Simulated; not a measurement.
# V2Cl2O2, a composed functional: a self-consistent calculation at fixed positions

Program: an electronic-structure code (development build), plane waves with its own PAW datasets. The cell matches entry 2106692 of the Crystallography Open Database, at 0.990 times its volume per atom.

## Input

Lengths are in Å, energies in eV and positions fractional. Keys for the starting density, mixing and convergence are left out.

```yaml
crystal:
  lattice:
    - [3.767166, 0.0, 0.0]
    - [0.0, 3.288796, 0.0]
    - [0.0, 0.0, 7.883144]
  atoms:
    - { symbol: V, position: [0.0, 0.5, 0.1148], spin: 2.0 }
    - { symbol: V, position: [0.5, 0.0, 0.8852], spin: 2.0 }
    - { symbol: Cl, position: [0.0, 0.0, 0.3279], spin: 0.0 }
    - { symbol: Cl, position: [0.5, 0.5, 0.6721], spin: 0.0 }
    - { symbol: O, position: [0.0, 0.0, 0.9542], spin: 0.0 }
    - { symbol: O, position: [0.5, 0.5, 0.0458], spin: 0.0 }
kpoints:
  mp_grid: { grid: [5, 6, 3], shift: [0, 0, 0] }
magnetization:
  spin_polarized: true
scf:
  occupations: { method: fermi_dirac }
hamiltonian:
  pseudopotentials: { kind: paw }
  xc:
    exchange: pbe
    correlation: pbe
    exx: { coeff: 0.335, omega: 0.324 }
basis:
  ecutwfc: 420
```

## Result

- Free energy: -9125.5312 eV per cell, -1520.9219 eV per atom (its zero depends on the PAW datasets)
- Energy extrapolated to zero smearing: -9125.5312 eV per cell
- Valence electrons: 52
- k-points at the start of the run: 24
- Spin: collinear
- Total spin moment of the cell: about 4.0 μB

Electrons near each atom are the smooth valence density's integral over a sphere (radii in Å: V 1.40, Cl 1.28, O 0.95). The spheres may overlap, only waves up to 11 Å⁻¹ are summed, and the values aren't ionic charges. The spin moments are the program's own, from other spheres that don't overlap.

| Atom | Electrons | Spin moment, μB |
|---|---|---|
| V 1 | 12.56 | 1.54 |
| V 2 | 12.56 | 1.54 |
| Cl 3 | 6.32 | 0.00 |
| Cl 4 | 6.32 | 0.00 |
| O 5 | 5.85 | 0.02 |
| O 6 | 5.85 | 0.02 |

Long-wave Fourier components of the smooth valence density, as its integral over the cell times exp(-iG·r), in electrons:

| h k l | d, Å | Re | Im |
|---|---|---|---|
| 0 0 1 | 7.883 | 23.0 | 0.00 |
| 0 0 2 | 3.942 | 5.82 | 0.00 |
| 1 0 1 | 3.399 | 0.00 | -16.2 |
| 1 0 -1 | 3.399 | 0.00 | 16.2 |
| 0 1 1 | 3.035 | 0.00 | 7.04 |
| 0 1 -1 | 3.035 | 0.00 | -7.04 |
| 1 0 2 | 2.723 | 0.00 | -5.73 |
| 1 0 -2 | 2.723 | 0.00 | 5.73 |
| 0 0 3 | 2.628 | 2.66 | 0.00 |
| 0 1 2 | 2.525 | 0.00 | 22.9 |
| 0 1 -2 | 2.525 | 0.00 | -22.9 |
| 1 1 0 | 2.478 | -1.29 | 0.00 |
| 1 -1 0 | 2.478 | -1.29 | 0.00 |
| 1 1 1 | 2.364 | -5.09 | 0.00 |

This state isn't known to be the ground state.
